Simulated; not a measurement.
# Cr4Sc4O8, PBE +U: a self-consistent calculation at fixed positions

Program: an electronic-structure code (development build), plane waves with its own PAW datasets. The cell is a known structure type with other elements put in, at an estimated volume. It was generated, and needn't be a real material.

## Input

Lengths are in Å, energies in eV and positions fractional. Keys for the starting density, mixing and convergence are left out.

```yaml
crystal:
  lattice:
    - [1.58533707, 2.74588651, 0.0]
    - [4.75601122, -2.74588651, 0.0]
    - [0.0, 0.0, 11.2471525]
  atoms:
    - { symbol: Cr, position: [0.0, 0.3333, 0.25] }
    - { symbol: Cr, position: [0.5, 0.8333, 0.25] }
    - { symbol: Cr, position: [0.49995, 0.16665, 0.75] }
    - { symbol: Cr, position: [0.99995, 0.66665, 0.75] }
    - { symbol: Sc, position: [0.0, 0.0, 0.0] }
    - { symbol: Sc, position: [0.5, 0.5, 0.0] }
    - { symbol: Sc, position: [0.0, 0.0, 0.5] }
    - { symbol: Sc, position: [0.5, 0.5, 0.5] }
    - { symbol: O, position: [0.0, 0.3333, 0.08941] }
    - { symbol: O, position: [0.5, 0.8333, 0.08941] }
    - { symbol: O, position: [0.49995, 0.16665, 0.58941] }
    - { symbol: O, position: [0.99995, 0.66665, 0.58941] }
    - { symbol: O, position: [0.0, 0.3333, 0.41059] }
    - { symbol: O, position: [0.5, 0.8333, 0.41059] }
    - { symbol: O, position: [5.0e-05, 0.66665, 0.91059] }
    - { symbol: O, position: [0.50005, 0.16665, 0.91059] }
kpoints:
  mp_grid: { grid: [6, 4, 2], shift: [0.0, 0.5, 0.0] }
magnetization:
  spin_polarized: true
scf:
  occupations: { method: fermi_dirac }
hamiltonian:
  pseudopotentials: { kind: paw }
  xc: pbe
  hubbard: { projectors: atomic, sites: [{ species: Cr, l: d, u_eff: 2.32 }] }
basis:
  ecutwfc: 420
```

## Result

- Free energy: -26605.4827 eV per cell, -1662.8427 eV per atom (its zero depends on the PAW datasets)
- Energy extrapolated to zero smearing: -26605.4571 eV per cell
- Valence electrons: 148
- k-points at the start of the run: 24 (the crystal's symmetry wasn't imposed)
- Spin: collinear
- Total spin moment of the cell: about 0.0 μB

Electrons near each atom are the smooth valence density's integral over a sphere (radii in Å: Cr 1.40, Sc 1.40, O 0.95). The spheres may overlap, only waves up to 11 Å⁻¹ are summed, and the values aren't ionic charges. The spin moments are the program's own, from other spheres that don't overlap.

| Atom | Electrons | Spin moment, μB |
|---|---|---|
| Cr 1 | 13.95 | -2.70 |
| Cr 2 | 13.95 | 2.70 |
| Cr 3 | 13.95 | -2.70 |
| Cr 4 | 13.95 | 2.70 |
| Sc 5 | 10.22 | 0.00 |
| Sc 6 | 10.22 | 0.00 |
| Sc 7 | 10.22 | 0.00 |
| Sc 8 | 10.22 | 0.00 |
| O 9 | 5.85 | 0.00 |
| O 10 | 5.85 | 0.00 |
| O 11 | 5.85 | 0.00 |
| O 12 | 5.85 | 0.00 |
| O 13 | 5.85 | 0.00 |
| O 14 | 5.85 | 0.00 |
| O 15 | 5.85 | 0.00 |
| O 16 | 5.85 | 0.00 |

Long-wave Fourier components of the smooth valence density, as its integral over the cell times exp(-iG·r), in electrons:

| h k l | d, Å | Re | Im |
|---|---|---|---|
| 0 0 2 | 5.624 | 6.46 | 0.00 |
| 0 0 4 | 2.812 | 38.6 | 0.00 |
| 1 -1 0 | 2.746 | -11.4 | 0.00 |
| 0 2 0 | 2.746 | -11.4 | -0.01 |
| 1 1 0 | 2.746 | -11.4 | -0.01 |
| 1 -1 1 | 2.667 | 45.4 | 0.00 |
| 1 -1 -1 | 2.667 | -45.4 | 0.00 |
| 0 2 1 | 2.667 | 45.3 | 0.01 |
| 0 2 -1 | 2.667 | -45.3 | -0.01 |
| 1 1 1 | 2.667 | -45.4 | -0.01 |
| 1 1 -1 | 2.667 | 45.4 | 0.01 |
| 1 -1 2 | 2.467 | 30.6 | 0.00 |
| 1 -1 -2 | 2.467 | 30.6 | 0.00 |
| 0 2 2 | 2.467 | 30.6 | 0.00 |

This state isn't known to be the ground state.
